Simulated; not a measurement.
# Sb4Mg4Se8, r2SCAN: a self-consistent calculation at fixed positions

Program: an electronic-structure code (development build), plane waves with its own PAW datasets. The cell is a known structure type with other elements put in, at an estimated volume. It was generated, and needn't be a real material.

## Input

Lengths are in Å, energies in eV and positions fractional. Keys for the starting density, mixing and convergence are left out.

```yaml
crystal:
  lattice:
    - [5.925401, 0.0, 0.0]
    - [0.0, 5.925401, 0.0]
    - [0.0, 0.0, 11.839015]
  atoms:
    - { symbol: Sb, position: [0.0, 0.0, 0.0] }
    - { symbol: Sb, position: [0.0, 0.0, 0.5] }
    - { symbol: Sb, position: [0.0, 0.0, 0.25] }
    - { symbol: Sb, position: [0.0, 0.0, 0.75] }
    - { symbol: Mg, position: [0.0, 0.5, 0.0001] }
    - { symbol: Mg, position: [0.5, 0.0, 0.9999] }
    - { symbol: Mg, position: [0.0, 0.5, 0.4999] }
    - { symbol: Mg, position: [0.5, 0.0, 0.5001] }
    - { symbol: Se, position: [0.2487, 0.2597, 0.1254] }
    - { symbol: Se, position: [0.2597, 0.7513, 0.8746] }
    - { symbol: Se, position: [0.7513, 0.7403, 0.1254] }
    - { symbol: Se, position: [0.7403, 0.2487, 0.8746] }
    - { symbol: Se, position: [0.2487, 0.7403, 0.3746] }
    - { symbol: Se, position: [0.2597, 0.2487, 0.6254] }
    - { symbol: Se, position: [0.7513, 0.2597, 0.3746] }
    - { symbol: Se, position: [0.7403, 0.7513, 0.6254] }
kpoints:
  mp_grid: { grid: [3, 3, 2], shift: [0.5, 0.5, 0.0] }
magnetization:
  spin_polarized: false
scf:
  occupations: { method: gaussian, width: 0.2284 }
  lower_state_search: "off"
hamiltonian:
  pseudopotentials: { kind: paw }
  xc: r2scan
basis:
  ecutwfc: 500
```

## Result

- Free energy: -77524.1505 eV per cell, -4845.2594 eV per atom (its zero depends on the PAW datasets)
- Energy extrapolated to zero smearing: -77524.0131 eV per cell
- Valence electrons: 228
- k-points at the start of the run: 6
- Spin: not polarised

Electrons near each atom are the smooth valence density's integral over a sphere (radii in Å: Sb 1.40, Mg 1.40, Se 1.40). The spheres may overlap, only waves up to 11 Å⁻¹ are summed, and the values aren't ionic charges.

| Atom | Electrons |
|---|---|
| Sb 1 | 13.46 |
| Sb 2 | 13.46 |
| Sb 3 | 13.30 |
| Sb 4 | 13.30 |
| Mg 5 | 9.13 |
| Mg 6 | 9.13 |
| Mg 7 | 9.13 |
| Mg 8 | 9.13 |
| Se 9 | 15.25 |
| Se 10 | 15.25 |
| Se 11 | 15.25 |
| Se 12 | 15.25 |
| Se 13 | 15.25 |
| Se 14 | 15.25 |
| Se 15 | 15.25 |
| Se 16 | 15.25 |

Long-wave Fourier components of the smooth valence density, as its integral over the cell times exp(-iG·r), in electrons:

| h k l | d, Å | Re | Im |
|---|---|---|---|
| 0 1 0 | 5.925 | 47.5 | 0.00 |
| 1 0 0 | 5.925 | 47.5 | 0.00 |
| 0 0 2 | 5.920 | 34.6 | 0.00 |
| 0 1 1 | 5.299 | 0.00 | 2.78 |
| 0 1 -1 | 5.299 | 0.00 | -2.78 |
| 1 0 1 | 5.299 | 0.00 | -2.78 |
| 1 0 -1 | 5.299 | 0.00 | 2.78 |
| 1 1 0 | 4.190 | 12.4 | 0.00 |
| 1 -1 0 | 4.190 | 12.4 | 0.00 |
| 0 1 2 | 4.188 | 0.16 | 0.00 |
| 0 1 -2 | 4.188 | 0.16 | 0.00 |
| 1 0 2 | 4.188 | 0.16 | 0.00 |
| 1 0 -2 | 4.188 | 0.16 | 0.00 |
| 1 1 2 | 3.420 | -29.7 | 94.2 |

This state isn't known to be the ground state.
